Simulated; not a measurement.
# Rb2, r2SCAN: a self-consistent calculation at fixed positions

Program: an electronic-structure code (development build), plane waves with its own PAW datasets. The cell is a slab in vacuum. It was generated, and needn't be a real material.

## Input

Lengths are in Å, energies in eV and positions fractional. Keys for the starting density, mixing and convergence are left out.

```yaml
crystal:
  lattice:
    - [4.884026, 0.0, 0.0]
    - [-1.724526, 4.614136, 0.0]
    - [0.0, 0.0, 16.011203]
  atoms:
    - { symbol: Rb, position: [0.196814, 0.783714, 0.144136] }
    - { symbol: Rb, position: [0.675988, 0.230213, 0.395707] }
kpoints:
  mp_grid: { grid: [4, 4, 1], shift: [0.5, 0.5, 0.0] }
magnetization:
  spin_polarized: false
scf:
  occupations: { method: fermi_dirac }
  lower_state_search: "off"
hamiltonian:
  pseudopotentials: { kind: paw }
  xc: r2scan
basis:
  ecutwfc: 500
```

## Result

- Free energy: -6555.7748 eV per cell, -3277.8874 eV per atom (its zero depends on the PAW datasets)
- Energy extrapolated to zero smearing: -6555.7449 eV per cell
- Valence electrons: 18
- k-points at the start of the run: 8
- Spin: not polarised

Electrons near each atom are the smooth valence density's integral over a sphere (radii in Å: Rb 1.40). The spheres may overlap, only waves up to 11 Å⁻¹ are summed, and the values aren't ionic charges.

| Atom | Electrons |
|---|---|
| Rb 1 | 7.43 |
| Rb 2 | 7.43 |

Long-wave Fourier components of the smooth valence density, as its integral over the cell times exp(-iG·r), in electrons:

| h k l | d, Å | Re | Im |
|---|---|---|---|
| 0 0 1 | 16.011 | -1.53 | -12.1 |
| 0 0 3 | 5.337 | -3.48 | -8.82 |
| 0 1 0 | 4.614 | 2.01 | -0.09 |
| 1 0 0 | 4.575 | -0.72 | -0.30 |
| 0 1 1 | 4.434 | 1.15 | 6.77 |
| 0 1 -1 | 4.434 | -0.78 | 9.61 |
| 1 0 1 | 4.399 | 2.11 | -7.48 |
| 1 0 -1 | 4.399 | 4.43 | -7.66 |
| 1 -1 0 | 4.030 | -9.94 | -4.72 |
| 0 0 4 | 4.003 | -9.76 | 5.34 |
| 0 1 2 | 3.998 | 10.4 | -3.15 |
| 0 1 -2 | 3.998 | -10.6 | -2.22 |
| 1 0 2 | 3.972 | -10.8 | -1.63 |
| 1 0 -2 | 3.972 | 8.70 | 6.61 |

This state isn't known to be the ground state.
